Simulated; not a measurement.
# NiHg, a composed functional: a self-consistent calculation at fixed positions

Program: an electronic-structure code (development build), plane waves with its own PAW datasets. The cell matches entry 7221171 of the Crystallography Open Database, at 1.031 times its volume per atom.

## Input

Lengths are in Å, energies in eV and positions fractional. Keys for the starting density, mixing and convergence are left out.

```yaml
crystal:
  lattice:
    - [3.015759, 0.0, 0.0]
    - [0.0, 3.015759, 0.0]
    - [0.0, 0.0, 3.172356]
  atoms:
    - { symbol: Ni, position: [0.5, 0.5, 0.5] }
    - { symbol: Hg, position: [0.0, 0.0, 0.0] }
kpoints:
  mp_grid: { grid: [4, 4, 4], shift: [0, 0, 0] }
magnetization:
  spin_polarized: false
scf:
  occupations: { method: fermi_dirac }
hamiltonian:
  pseudopotentials: { kind: paw }
  xc:
    exchange: pbe
    correlation: pbe
    exx: { coeff: 0.115, omega: 0.301 }
basis:
  ecutwfc: 420
```

## Result

The hybrid ran on the mesh above. Its free energy and density were then corrected to a 6×6×6 mesh, by adding the change that a PBE run showed between the two meshes.

- Free energy: -19653.2606 eV per cell, -9826.6303 eV per atom (its zero depends on the PAW datasets)
- Valence electrons: 38
- k-points at the start of the run: 18
- Spin: not polarised

Electrons near each atom are the smooth valence density's integral over a sphere (radii in Å: Ni 1.38, Hg 1.40). The spheres may overlap, only waves up to 11 Å⁻¹ are summed, and the values aren't ionic charges.

| Atom | Electrons |
|---|---|
| Ni 1 | 17.74 |
| Hg 2 | 18.90 |

Long-wave Fourier components of the smooth valence density, as its integral over the cell times exp(-iG·r), in electrons:

| h k l | d, Å | Re | Im |
|---|---|---|---|
| 0 0 1 | 3.172 | -0.98 | 0.00 |
| 0 1 0 | 3.016 | -1.17 | 0.00 |
| 1 0 0 | 3.016 | -1.17 | 0.00 |
| 0 1 1 | 2.186 | 20.1 | 0.00 |
| 0 1 -1 | 2.186 | 20.1 | 0.00 |
| 1 0 1 | 2.186 | 20.1 | 0.00 |
| 1 0 -1 | 2.186 | 20.1 | 0.00 |
| 1 1 0 | 2.132 | 19.6 | 0.00 |
| 1 -1 0 | 2.132 | 19.6 | 0.00 |
| 1 1 1 | 1.770 | -3.21 | 0.00 |
| 1 1 -1 | 1.770 | -3.21 | 0.00 |
| 1 -1 1 | 1.770 | -3.21 | 0.00 |
| 1 -1 -1 | 1.770 | -3.21 | 0.00 |
| 0 0 2 | 1.586 | 13.4 | 0.00 |

This state isn't known to be the ground state.
